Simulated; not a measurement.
# Rb4Ga4H8, r2SCAN: a self-consistent calculation at fixed positions

Program: an electronic-structure code (development build), plane waves with its own PAW datasets. The cell is strained, with displaced atoms. It was generated, and needn't be a real material.

## Input

Lengths are in Å, energies in eV and positions fractional. Keys for the starting density, mixing and convergence are left out.

```yaml
crystal:
  lattice:
    - [7.452181, 0.050995, -0.000645]
    - [0.030676, 4.547886, 0.012367]
    - [-0.000826, 0.026331, 9.486767]
  atoms:
    - { symbol: Rb, position: [0.387141, 0.276523, 0.174293] }
    - { symbol: Rb, position: [0.11043, 0.756381, 0.651711] }
    - { symbol: Rb, position: [0.884837, 0.24883, 0.317224] }
    - { symbol: Rb, position: [0.638249, 0.740942, 0.847642] }
    - { symbol: Ga, position: [0.425512, 0.261586, 0.525039] }
    - { symbol: Ga, position: [0.07304, 0.766245, 0.029018] }
    - { symbol: Ga, position: [0.964497, 0.2277, 0.965508] }
    - { symbol: Ga, position: [0.561777, 0.753133, 0.47098] }
    - { symbol: H, position: [0.222326, 0.205982, 0.486713] }
    - { symbol: H, position: [0.281638, 0.738536, 0.956975] }
    - { symbol: H, position: [0.736053, 0.205031, 0.018711] }
    - { symbol: H, position: [0.781908, 0.783392, 0.529545] }
    - { symbol: H, position: [0.092391, 0.776655, 0.203677] }
    - { symbol: H, position: [0.391482, 0.253146, 0.701216] }
    - { symbol: H, position: [0.574813, 0.743922, 0.306619] }
    - { symbol: H, position: [0.904883, 0.277646, 0.800493] }
kpoints:
  mp_grid: { grid: [3, 4, 2], shift: [0.0, 0.5, 0.0] }
magnetization:
  spin_polarized: false
scf:
  occupations: { method: fermi_dirac }
  lower_state_search: "off"
hamiltonian:
  pseudopotentials: { kind: paw }
  xc: r2scan
total_charge: 1
basis:
  ecutwfc: 500
```

## Result

- Free energy: -28408.4395 eV per cell, -1775.5275 eV per atom (its zero depends on the PAW datasets)
- Energy extrapolated to zero smearing: -28408.3722 eV per cell
- Valence electrons: 95
- k-points at the start of the run: 12
- Spin: not polarised

Electrons near each atom are the smooth valence density's integral over a sphere (radii in Å: Rb 1.40, Ga 1.40, H 0.66). The spheres may overlap, only waves up to 11 Å⁻¹ are summed, and the values aren't ionic charges.

| Atom | Electrons |
|---|---|
| Rb 1 | 7.45 |
| Rb 2 | 7.43 |
| Rb 3 | 7.44 |
| Rb 4 | 7.45 |
| Ga 5 | 12.25 |
| Ga 6 | 12.24 |
| Ga 7 | 12.23 |
| Ga 8 | 12.22 |
| H 9 | 0.69 |
| H 10 | 0.65 |
| H 11 | 0.65 |
| H 12 | 0.64 |
| H 13 | 0.66 |
| H 14 | 0.65 |
| H 15 | 0.70 |
| H 16 | 0.67 |

Long-wave Fourier components of the smooth valence density, as its integral over the cell times exp(-iG·r), in electrons:

| h k l | d, Å | Re | Im |
|---|---|---|---|
| 0 0 1 | 9.487 | 0.20 | -0.94 |
| 1 0 0 | 7.452 | 1.58 | -2.67 |
| 1 0 -1 | 5.861 | 32.6 | -1.42 |
| 1 0 1 | 5.859 | 31.9 | 1.66 |
| 0 0 2 | 4.743 | 29.5 | 0.95 |
| 0 1 0 | 4.548 | 1.56 | 0.14 |
| 0 1 1 | 4.109 | -6.95 | 0.18 |
| 0 1 -1 | 4.092 | 11.0 | -0.56 |
| 1 0 -2 | 4.002 | 18.2 | -2.62 |
| 1 0 2 | 4.001 | -18.9 | -4.09 |
| 1 1 0 | 3.905 | 1.81 | -0.02 |
| 1 -1 0 | 3.858 | 6.26 | 1.19 |
| 2 0 0 | 3.726 | 28.0 | -2.16 |
| 1 1 1 | 3.617 | 13.8 | -2.74 |

This state isn't known to be the ground state.
